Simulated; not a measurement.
# Hg6W6O24, a composed functional: a self-consistent calculation at fixed positions

Program: an electronic-structure code (development build), plane waves with its own PAW datasets. The cell is a slab in vacuum. It was generated, and needn't be a real material.

## Input

Lengths are in Å, energies in eV and positions fractional. Keys for the starting density, mixing and convergence are left out.

```yaml
crystal:
  lattice:
    - [6.37433, 0.0, 0.0]
    - [0.185695, 5.04247, 0.0]
    - [0.0, 0.0, 31.31531613]
  atoms:
    - { symbol: Hg, position: [0.568357, 0.939873, 0.2720675] }
    - { symbol: Hg, position: [0.057169, 0.483372, 0.4378002] }
    - { symbol: Hg, position: [0.552043, 0.038539, 0.60578035] }
    - { symbol: Hg, position: [0.066032, 0.439252, 0.27143268] }
    - { symbol: Hg, position: [0.560455, 0.995137, 0.43837242] }
    - { symbol: Hg, position: [0.047793, 0.536267, 0.60585001] }
    - { symbol: W, position: [0.502084, 0.463161, 0.35536059] }
    - { symbol: W, position: [0.994531, 0.018233, 0.52236294] }
    - { symbol: W, position: [0.490246, 0.562726, 0.68850651] }
    - { symbol: W, position: [0.127304, 0.964942, 0.35423114] }
    - { symbol: W, position: [0.61858, 0.518545, 0.52168932] }
    - { symbol: W, position: [0.114412, 0.060387, 0.68855677] }
    - { symbol: O, position: [0.410858, 0.770064, 0.3226646] }
    - { symbol: O, position: [0.898357, 0.315386, 0.4889272] }
    - { symbol: O, position: [0.393886, 0.867, 0.65586166] }
    - { symbol: O, position: [0.404062, 0.149408, 0.38736092] }
    - { symbol: O, position: [0.898643, 0.707767, 0.55557913] }
    - { symbol: O, position: [0.393579, 0.248849, 0.72160809] }
    - { symbol: O, position: [0.219889, 0.655701, 0.38676402] }
    - { symbol: O, position: [0.711497, 0.197655, 0.55425394] }
    - { symbol: O, position: [0.200547, 0.757316, 0.7209186] }
    - { symbol: O, position: [0.220447, 0.270032, 0.32187989] }
    - { symbol: O, position: [0.715706, 0.813373, 0.48912735] }
    - { symbol: O, position: [0.208477, 0.369919, 0.65607679] }
    - { symbol: O, position: [0.687612, 0.345006, 0.31639132] }
    - { symbol: O, position: [0.171682, 0.887637, 0.48237971] }
    - { symbol: O, position: [0.666047, 0.447634, 0.64918192] }
    - { symbol: O, position: [0.675374, 0.582712, 0.39450797] }
    - { symbol: O, position: [0.170567, 0.132757, 0.55946037] }
    - { symbol: O, position: [0.668022, 0.681467, 0.72856733] }
    - { symbol: O, position: [0.945478, 0.089815, 0.39342524] }
    - { symbol: O, position: [0.435551, 0.632292, 0.55965169] }
    - { symbol: O, position: [0.928059, 0.184947, 0.72747314] }
    - { symbol: O, position: [0.950635, 0.844884, 0.31635781] }
    - { symbol: O, position: [0.442505, 0.392561, 0.48108009] }
    - { symbol: O, position: [0.933462, 0.934839, 0.64928684] }
kpoints:
  mp_grid: { grid: [3, 4, 1], shift: [0.0, 0.5, 0.0] }
magnetization:
  spin_polarized: false
scf:
  occupations: { method: methfessel_paxton, width: 0.0706 }
  lower_state_search: "off"
hamiltonian:
  pseudopotentials: { kind: paw }
  xc:
    exchange: { pbe: { weight: 1.0, kappa: 1.033, mu: 0.222 } }
    correlation: pbesol
efield:
  axis: 3
  dipole_correction: true
basis:
  ecutwfc: 420
```

## Result

- Free energy: -159155.4311 eV per cell, -4420.9842 eV per atom (its zero depends on the PAW datasets)
- Energy extrapolated to zero smearing: -159155.4279 eV per cell
- Valence electrons: 348
- k-points at the start of the run: 6
- Spin: not polarised

Electrons near each atom are the smooth valence density's integral over a sphere (radii in Å: Hg 1.40, W 1.40, O 0.95). The spheres may overlap, only waves up to 11 Å⁻¹ are summed, and the values aren't ionic charges.

| Atom | Electrons |
|---|---|
| Hg 1 | 18.46 |
| Hg 2 | 18.48 |
| Hg 3 | 18.51 |
| Hg 4 | 18.48 |
| Hg 5 | 18.59 |
| Hg 6 | 18.61 |
| W 7 | 13.43 |
| W 8 | 13.57 |
| W 9 | 13.41 |
| W 10 | 13.52 |
| W 11 | 13.40 |
| W 12 | 13.35 |
| O 13 | 5.76 |
| O 14 | 5.76 |
| O 15 | 5.75 |
| O 16 | 5.74 |
| O 17 | 5.74 |
| O 18 | 5.50 |
| O 19 | 5.75 |
| O 20 | 5.73 |
| O 21 | 5.58 |
| O 22 | 5.75 |
| O 23 | 5.75 |
| O 24 | 5.72 |
| O 25 | 5.69 |
| O 26 | 5.68 |
| O 27 | 5.73 |
| O 28 | 5.70 |
| O 29 | 5.75 |
| O 30 | 5.54 |
| O 31 | 5.69 |
| O 32 | 5.73 |
| O 33 | 5.55 |
| O 34 | 5.72 |
| O 35 | 5.66 |
| O 36 | 5.65 |

Long-wave Fourier components of the smooth valence density, as its integral over the cell times exp(-iG·r), in electrons:

| h k l | d, Å | Re | Im |
|---|---|---|---|
| 0 0 1 | 31.315 | -221 | -9.78 |
| 0 0 2 | 15.658 | -0.77 | 0.52 |
| 0 0 3 | 10.438 | 73.2 | 9.51 |
| 0 0 4 | 7.829 | -0.32 | -0.07 |
| 1 0 0 | 6.370 | -3.89 | -10.2 |
| 0 0 5 | 6.263 | -40.5 | -12.3 |
| 1 0 1 | 6.242 | 0.01 | -0.15 |
| 1 0 -1 | 6.242 | 0.08 | -1.69 |
| 1 0 2 | 5.900 | 13.9 | 18.9 |
| 1 0 -2 | 5.900 | 1.41 | 26.0 |
| 1 0 3 | 5.438 | -25.2 | -25.7 |
| 1 0 -3 | 5.438 | 2.32 | -37.4 |
| 0 0 6 | 5.219 | -4.84 | 6.18 |
| 0 1 0 | 5.043 | 0.31 | -0.81 |

This state isn't known to be the ground state.
